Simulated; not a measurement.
# S2Ag2Ru2, r2SCAN: a self-consistent calculation at fixed positions

Program: an electronic-structure code (development build), plane waves with its own PAW datasets. The cell is a known structure type with other elements put in, then strained and with its atoms displaced. It was generated, and needn't be a real material.

## Input

Lengths are in Å, energies in eV and positions fractional. Keys for the starting density, mixing and convergence are left out.

```yaml
crystal:
  lattice:
    - [2.02131, 3.308241, 0.025837]
    - [2.014311, -3.303975, -0.06245]
    - [0.072054, -0.105917, -8.293068]
  atoms:
    - { symbol: S, position: [0.809249, 0.230187, 0.758369] }
    - { symbol: S, position: [0.187574, 0.81766, 0.258463] }
    - { symbol: Ag, position: [0.972062, 0.005712, 0.993065] }
    - { symbol: Ag, position: [0.999456, 0.002009, 0.502535] }
    - { symbol: Ru, position: [0.464312, 0.546667, 0.755043] }
    - { symbol: Ru, position: [0.535133, 0.448032, 0.264353] }
kpoints:
  mp_grid: { grid: [5, 5, 2], shift: [0.5, 0.5, 0.0] }
magnetization:
  spin_polarized: false
scf:
  occupations: { method: fermi_dirac }
  lower_state_search: "off"
hamiltonian:
  pseudopotentials: { kind: paw }
  xc: r2scan
basis:
  ecutwfc: 500
```

## Result

- Free energy: -28799.2070 eV per cell, -4799.8678 eV per atom (its zero depends on the PAW datasets)
- Energy extrapolated to zero smearing: -28799.1557 eV per cell
- Valence electrons: 82
- k-points at the start of the run: 26
- Spin: not polarised

Electrons near each atom are the smooth valence density's integral over a sphere (radii in Å: S 1.32, Ag 1.40, Ru 1.40). The spheres may overlap, only waves up to 11 Å⁻¹ are summed, and the values aren't ionic charges.

| Atom | Electrons |
|---|---|
| S 1 | 5.86 |
| S 2 | 5.80 |
| Ag 3 | 18.14 |
| Ag 4 | 18.11 |
| Ru 5 | 15.37 |
| Ru 6 | 15.33 |

Long-wave Fourier components of the smooth valence density, as its integral over the cell times exp(-iG·r), in electrons:

| h k l | d, Å | Re | Im |
|---|---|---|---|
| 0 0 1 | 8.290 | -0.89 | 1.12 |
| 0 0 2 | 4.145 | -1.28 | 4.58 |
| 1 0 0 | 3.448 | 8.51 | 2.45 |
| 0 1 0 | 3.440 | 8.54 | -1.30 |
| 1 -1 0 | 3.305 | 40.1 | 1.99 |
| 0 1 1 | 3.211 | -0.27 | -0.40 |
| 1 0 1 | 3.185 | -0.52 | 2.95 |
| 1 0 -1 | 3.182 | 1.24 | 1.57 |
| 0 1 -1 | 3.146 | 1.32 | -0.04 |
| 1 -1 -1 | 3.098 | 12.6 | 2.87 |
| 1 -1 1 | 3.043 | -14.0 | 3.71 |
| 0 0 3 | 2.763 | 1.42 | 1.85 |
| 0 1 2 | 2.686 | 38.7 | -1.34 |
| 1 0 2 | 2.653 | 37.3 | 0.85 |

This state isn't known to be the ground state.
